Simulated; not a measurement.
# F8Li4Cs4, PBE: a self-consistent calculation at fixed positions

Program: an electronic-structure code (development build), plane waves with its own PAW datasets. The cell matches entry 4343820 of the Crystallography Open Database, at 0.979 times its volume per atom.

## Input

Lengths are in Å, energies in eV and positions fractional. Keys for the starting density, mixing and convergence are left out.

```yaml
crystal:
  lattice:
    - [5.96756, 0.0, 0.0]
    - [2.98378, -5.778902, 0.0]
    - [0.114823, 0.0, -8.121423]
  atoms:
    - { symbol: F, position: [0.663, 0.674, 0.75] }
    - { symbol: F, position: [0.337, 0.326, 0.25] }
    - { symbol: Li, position: [0.459, 0.582, 0.638] }
    - { symbol: Li, position: [0.959, 0.582, 0.862] }
    - { symbol: Li, position: [0.541, 0.418, 0.362] }
    - { symbol: Li, position: [0.041, 0.418, 0.138] }
    - { symbol: Cs, position: [0.6617, 0.1822, 0.9275] }
    - { symbol: Cs, position: [0.1561, 0.1822, 0.5725] }
    - { symbol: Cs, position: [0.3383, 0.8178, 0.0725] }
    - { symbol: Cs, position: [0.8439, 0.8178, 0.4275] }
    - { symbol: F, position: [0.151, 0.698, 0.75] }
    - { symbol: F, position: [0.849, 0.302, 0.25] }
    - { symbol: F, position: [0.601, 0.286, 0.577] }
    - { symbol: F, position: [0.113, 0.286, 0.923] }
    - { symbol: F, position: [0.399, 0.714, 0.423] }
    - { symbol: F, position: [0.887, 0.714, 0.077] }
kpoints:
  mp_grid: { grid: [4, 3, 3], shift: [0.5, 0.5, 0.0] }
magnetization:
  spin_polarized: false
scf:
  occupations: { method: fermi_dirac }
  lower_state_search: "off"
hamiltonian:
  pseudopotentials: { kind: paw }
  xc: pbe
basis:
  ecutwfc: 420
```

## Result

- Free energy: -29991.1157 eV per cell, -1874.4447 eV per atom (its zero depends on the PAW datasets)
- Energy extrapolated to zero smearing: -29991.1157 eV per cell
- Valence electrons: 104
- k-points at the start of the run: 18
- Spin: not polarised

Electrons near each atom are the smooth valence density's integral over a sphere (radii in Å: F 0.96, Li 1.40, Cs 1.40). The spheres may overlap, only waves up to 11 Å⁻¹ are summed, and the values aren't ionic charges.

| Atom | Electrons |
|---|---|
| F 1 | 6.71 |
| F 2 | 6.71 |
| Li 3 | 4.37 |
| Li 4 | 4.37 |
| Li 5 | 4.37 |
| Li 6 | 4.37 |
| Cs 7 | 6.71 |
| Cs 8 | 6.71 |
| Cs 9 | 6.71 |
| Cs 10 | 6.71 |
| F 11 | 6.70 |
| F 12 | 6.70 |
| F 13 | 6.73 |
| F 14 | 6.73 |
| F 15 | 6.73 |
| F 16 | 6.73 |

Long-wave Fourier components of the smooth valence density, as its integral over the cell times exp(-iG·r), in electrons:

| h k l | d, Å | Re | Im |
|---|---|---|---|
| 0 1 0 | 5.779 | -14.5 | 0.00 |
| 1 0 0 | 5.302 | 0.58 | 0.00 |
| 1 1 0 | 5.302 | 0.58 | 0.00 |
| 0 1 1 | 4.708 | -6.76 | 0.00 |
| 0 1 -1 | 4.708 | 6.76 | 0.00 |
| 1 0 1 | 4.465 | 13.0 | 0.00 |
| 1 1 1 | 4.465 | -13.0 | 0.00 |
| 1 0 -1 | 4.414 | 13.6 | 0.00 |
| 1 1 -1 | 4.414 | -13.6 | 0.00 |
| 0 0 2 | 4.061 | -0.67 | 0.00 |
| 0 1 2 | 3.322 | 11.0 | 0.00 |
| 0 1 -2 | 3.322 | 11.0 | 0.00 |
| 1 0 2 | 3.244 | -0.19 | 0.00 |
| 1 1 2 | 3.244 | -0.19 | 0.00 |

This state isn't known to be the ground state.
